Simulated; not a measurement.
# K4ZnAs2, a composed functional: a self-consistent calculation at fixed positions

Program: an electronic-structure code (development build), plane waves with its own PAW datasets. The cell is disordered. It was generated, and needn't be a real material.

## Input

Lengths are in Å, energies in eV and positions fractional. Keys for the starting density, mixing and convergence are left out.

```yaml
crystal:
  lattice:
    - [6.013686, -0.769272, 1.443271]
    - [-1.401299, 6.862411, 0.113321]
    - [-0.14635, 0.410322, 7.300513]
  atoms:
    - { symbol: K, position: [0.904468, 0.795392, 0.199126] }
    - { symbol: K, position: [0.581147, 0.426211, 0.646816] }
    - { symbol: K, position: [0.520084, 0.89636, 0.874744] }
    - { symbol: K, position: [0.140402, 0.361969, 0.122811] }
    - { symbol: Zn, position: [0.338436, 0.703129, 0.402002] }
    - { symbol: As, position: [0.093454, 0.028987, 0.751006] }
    - { symbol: As, position: [0.470648, 0.128068, 0.289457] }
kpoints:
  mp_grid: { grid: [3, 3, 3], shift: [0.0, 0.5, 0.5] }
magnetization:
  spin_polarized: false
scf:
  occupations: { method: fermi_dirac }
  lower_state_search: "off"
hamiltonian:
  pseudopotentials: { kind: paw }
  xc: { exchange: { slater: 0.26, rpw86: 0.74 }, correlation: pbe }
basis:
  ecutwfc: 420
```

## Result

- Free energy: -19150.2754 eV per cell, -2735.7536 eV per atom (its zero depends on the PAW datasets)
- Energy extrapolated to zero smearing: -19150.2102 eV per cell
- Valence electrons: 78
- k-points at the start of the run: 14
- Spin: not polarised

Electrons near each atom are the smooth valence density's integral over a sphere (radii in Å: K 1.40, Zn 1.40, As 1.40). The spheres may overlap, only waves up to 11 Å⁻¹ are summed, and the values aren't ionic charges.

| Atom | Electrons |
|---|---|
| K 1 | 7.82 |
| K 2 | 7.81 |
| K 3 | 7.83 |
| K 4 | 7.82 |
| Zn 5 | 10.93 |
| As 6 | 13.70 |
| As 7 | 13.69 |

Long-wave Fourier components of the smooth valence density, as its integral over the cell times exp(-iG·r), in electrons:

| h k l | d, Å | Re | Im |
|---|---|---|---|
| 0 0 1 | 7.078 | -3.66 | -7.06 |
| 0 1 0 | 6.585 | 16.5 | 0.69 |
| 1 0 0 | 5.750 | -10.5 | -16.1 |
| 1 -1 0 | 5.294 | 3.62 | -6.61 |
| 0 1 1 | 5.225 | 6.74 | 3.49 |
| 1 0 1 | 5.105 | 7.90 | 11.9 |
| 0 1 -1 | 4.498 | 4.19 | -8.53 |
| 1 -1 1 | 4.463 | 4.89 | 21.8 |
| 1 -1 -1 | 4.046 | 3.04 | -9.59 |
| 1 0 -1 | 4.015 | 13.7 | -4.48 |
| 1 1 0 | 3.755 | 0.92 | -1.14 |
| 1 1 1 | 3.710 | 3.45 | 18.7 |
| 0 0 2 | 3.539 | -24.0 | 5.18 |
| 1 0 2 | 3.402 | 4.26 | -14.6 |

This state isn't known to be the ground state.
